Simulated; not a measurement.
# Rb2Br6Ho2, PBE: a self-consistent calculation at fixed positions

Program: an electronic-structure code (development build), plane waves with its own PAW datasets. The cell is disordered. It was generated, and needn't be a real material.

## Input

Lengths are in Å, energies in eV and positions fractional. Keys for the starting density, mixing and convergence are left out.

```yaml
crystal:
  lattice:
    - [6.955876, -0.486032, -0.188381]
    - [-0.727348, 8.114341, -0.777117]
    - [-0.249479, -0.263543, 6.827441]
  atoms:
    - { symbol: Rb, position: [0.560338, 0.176191, 0.830957] }
    - { symbol: Rb, position: [0.093551, 0.481854, 0.847983] }
    - { symbol: Br, position: [0.782079, 0.165743, 0.326087] }
    - { symbol: Br, position: [0.59194, 0.85458, 0.111571] }
    - { symbol: Br, position: [0.810325, 0.504611, 0.255435] }
    - { symbol: Br, position: [0.858965, 0.844428, 0.441224] }
    - { symbol: Br, position: [0.645255, 0.639141, 0.765532] }
    - { symbol: Br, position: [0.381642, 0.31262, 0.402952] }
    - { symbol: Ho, position: [0.07972, 0.970866, 0.050689] }
    - { symbol: Ho, position: [0.273869, 0.694718, 0.396346] }
kpoints:
  mp_grid: { grid: [3, 3, 3], shift: [0.0, 0.5, 0.5] }
magnetization:
  spin_polarized: false
scf:
  occupations: { method: fermi_dirac }
  lower_state_search: "off"
hamiltonian:
  pseudopotentials: { kind: paw }
  xc: pbe
basis:
  ecutwfc: 420
```

## Result

- Free energy: -45874.7968 eV per cell, -4587.4797 eV per atom (its zero depends on the PAW datasets)
- Energy extrapolated to zero smearing: -45874.0154 eV per cell
- Valence electrons: 102
- k-points at the start of the run: 14
- Spin: not polarised

Electrons near each atom are the smooth valence density's integral over a sphere (radii in Å: Rb 1.40, Br 1.40, Ho 1.40). The spheres may overlap, only waves up to 11 Å⁻¹ are summed, and the values aren't ionic charges.

| Atom | Electrons |
|---|---|
| Rb 1 | 7.44 |
| Rb 2 | 7.44 |
| Br 3 | 6.02 |
| Br 4 | 6.07 |
| Br 5 | 6.00 |
| Br 6 | 6.02 |
| Br 7 | 6.05 |
| Br 8 | 6.02 |
| Ho 9 | 18.81 |
| Ho 10 | 18.80 |

Long-wave Fourier components of the smooth valence density, as its integral over the cell times exp(-iG·r), in electrons:

| h k l | d, Å | Re | Im |
|---|---|---|---|
| 0 1 0 | 8.004 | 5.84 | 17.7 |
| 1 0 0 | 6.867 | 6.99 | -8.74 |
| 0 0 1 | 6.756 | 2.35 | -19.6 |
| 1 -1 0 | 5.696 | -2.44 | -2.09 |
| 0 1 -1 | 5.564 | 8.80 | -0.32 |
| 1 0 -1 | 5.028 | 18.2 | 10.4 |
| 0 1 1 | 4.837 | 28.2 | -14.2 |
| 1 1 0 | 4.833 | 20.6 | 7.03 |
| 1 0 1 | 4.629 | 6.27 | -2.12 |
| 1 -1 1 | 4.425 | 14.7 | -8.69 |
| 1 -1 -1 | 4.288 | 10.5 | -14.5 |
| 1 1 -1 | 4.228 | -1.79 | 5.15 |
| 0 2 0 | 4.002 | 0.35 | -4.73 |
| 1 -2 0 | 3.736 | 26.1 | -7.46 |

This state isn't known to be the ground state.
